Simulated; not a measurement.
# CsCdCl3, r2SCAN: a self-consistent calculation at fixed positions

Program: an electronic-structure code (development build), plane waves with its own PAW datasets. The cell matches entry 1010123 of the Crystallography Open Database, at 1.042 times its volume per atom.

## Input

Lengths are in Å, energies in eV and positions fractional. Keys for the starting density, mixing and convergence are left out.

```yaml
crystal:
  lattice:
    - [5.2715068, 0.0, 0.0]
    - [0.0, 5.2715068, 0.0]
    - [0.0, 0.0, 5.2715068]
  atoms:
    - { symbol: Cs, position: [0.0, 0.0, 0.0] }
    - { symbol: Cd, position: [0.5, 0.5, 0.5] }
    - { symbol: Cl, position: [0.0, 0.5, 0.5] }
    - { symbol: Cl, position: [0.5, 0.0, 0.5] }
    - { symbol: Cl, position: [0.5, 0.5, 0.0] }
kpoints:
  mp_grid: { grid: [4, 4, 4], shift: [0.0, 0.0, 0.0] }
magnetization:
  spin_polarized: false
scf:
  occupations: { method: fermi_dirac }
  lower_state_search: "off"
hamiltonian:
  pseudopotentials: { kind: paw }
  xc: r2scan
basis:
  ecutwfc: 500
```

## Result

- Free energy: -17213.6339 eV per cell, -3442.7268 eV per atom (its zero depends on the PAW datasets)
- Energy extrapolated to zero smearing: -17213.6339 eV per cell
- Valence electrons: 50
- k-points at the start of the run: 10
- Spin: not polarised

Electrons near each atom are the smooth valence density's integral over a sphere (radii in Å: Cs 1.40, Cd 1.40, Cl 1.28). The spheres may overlap, only waves up to 11 Å⁻¹ are summed, and the values aren't ionic charges.

| Atom | Electrons |
|---|---|
| Cs 1 | 6.67 |
| Cd 2 | 18.53 |
| Cl 3 | 6.24 |
| Cl 4 | 6.24 |
| Cl 5 | 6.24 |

Long-wave Fourier components of the smooth valence density, as its integral over the cell times exp(-iG·r), in electrons:

| h k l | d, Å | Re | Im |
|---|---|---|---|
| 0 0 1 | 5.271 | -16.8 | 0.00 |
| 0 1 0 | 5.271 | -16.8 | 0.00 |
| 1 0 0 | 5.271 | -16.8 | 0.00 |
| 0 1 1 | 3.728 | 14.8 | 0.00 |
| 0 1 -1 | 3.728 | 14.8 | 0.00 |
| 1 0 1 | 3.728 | 14.8 | 0.00 |
| 1 0 -1 | 3.728 | 14.8 | 0.00 |
| 1 1 0 | 3.728 | 14.8 | 0.00 |
| 1 -1 0 | 3.728 | 14.8 | 0.00 |
| 1 1 1 | 3.043 | 0.34 | 0.00 |
| 1 1 -1 | 3.043 | 0.34 | 0.00 |
| 1 -1 1 | 3.043 | 0.34 | 0.00 |
| 1 -1 -1 | 3.043 | 0.34 | 0.00 |
| 0 0 2 | 2.636 | 23.0 | 0.00 |

This state isn't known to be the ground state.
